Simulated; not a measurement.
# Si2MnSnTe4, a composed functional: a self-consistent calculation at fixed positions

Program: an electronic-structure code (development build), plane waves with its own PAW datasets. The cell is a known structure type with other elements put in, at an estimated volume. It was generated, and needn't be a real material.

## Input

Lengths are in Å, energies in eV and positions fractional. Keys for the starting density, mixing and convergence are left out.

```yaml
crystal:
  lattice:
    - [-3.952529, 3.952529, 3.385851]
    - [3.952529, -3.952529, 3.385851]
    - [3.952529, 3.952529, -3.385851]
  atoms:
    - { symbol: Si, position: [0.5, 0.0, 0.5] }
    - { symbol: Si, position: [0.0, 0.5, 0.5] }
    - { symbol: Mn, position: [0.5, 0.5, 0.0] }
    - { symbol: Sn, position: [0.0, 0.0, 0.0] }
    - { symbol: Te, position: [0.42166, 0.42166, 0.36418] }
    - { symbol: Te, position: [0.57834, 0.94252, 0.0] }
    - { symbol: Te, position: [0.05748, 0.05748, 0.63582] }
    - { symbol: Te, position: [0.94252, 0.57834, 0.0] }
kpoints:
  mp_grid: { grid: [4, 4, 3], shift: [0.0, 0.0, 0.0] }
magnetization:
  spin_polarized: false
scf:
  occupations: { method: fermi_dirac, width: 0.0258 }
  lower_state_search: "off"
hamiltonian:
  pseudopotentials: { kind: paw }
  xc: { exchange: r2scan, correlation: pbe }
basis:
  ecutwfc: 500
```

## Result

- Free energy: -39190.5419 eV per cell, -4898.8177 eV per atom (its zero depends on the PAW datasets)
- Energy extrapolated to zero smearing: -39190.5344 eV per cell
- Valence electrons: 101
- k-points at the start of the run: 17
- Spin: not polarised

Electrons near each atom are the smooth valence density's integral over a sphere (radii in Å: Si 1.40, Mn 1.40, Sn 1.40, Te 1.40). The spheres may overlap, only waves up to 11 Å⁻¹ are summed, and the values aren't ionic charges.

| Atom | Electrons |
|---|---|
| Si 1 | 2.61 |
| Si 2 | 2.61 |
| Mn 3 | 14.21 |
| Sn 4 | 12.51 |
| Te 5 | 14.16 |
| Te 6 | 14.16 |
| Te 7 | 14.16 |
| Te 8 | 14.16 |

Long-wave Fourier components of the smooth valence density, as its integral over the cell times exp(-iG·r), in electrons:

| h k l | d, Å | Re | Im |
|---|---|---|---|
| 0 0 1 | 5.590 | 28.6 | 0.00 |
| 1 -1 0 | 5.590 | 28.6 | 0.00 |
| 0 1 0 | 5.143 | -0.43 | 0.01 |
| 0 1 -1 | 5.143 | -0.44 | 0.01 |
| 1 0 0 | 5.143 | -0.43 | 0.01 |
| 1 0 -1 | 5.143 | -0.44 | 0.01 |
| 1 -1 1 | 3.953 | -4.73 | 0.00 |
| 1 -1 -1 | 3.953 | -4.73 | 0.00 |
| 1 1 -1 | 3.386 | -18.5 | -0.01 |
| 0 1 1 | 3.134 | -2.96 | 26.7 |
| 0 1 -2 | 3.134 | -2.96 | 26.7 |
| 1 0 1 | 3.134 | -2.96 | 26.7 |
| 1 0 -2 | 3.134 | -2.96 | 26.7 |
| 1 -2 0 | 3.134 | -2.97 | 26.7 |

This state isn't known to be the ground state.
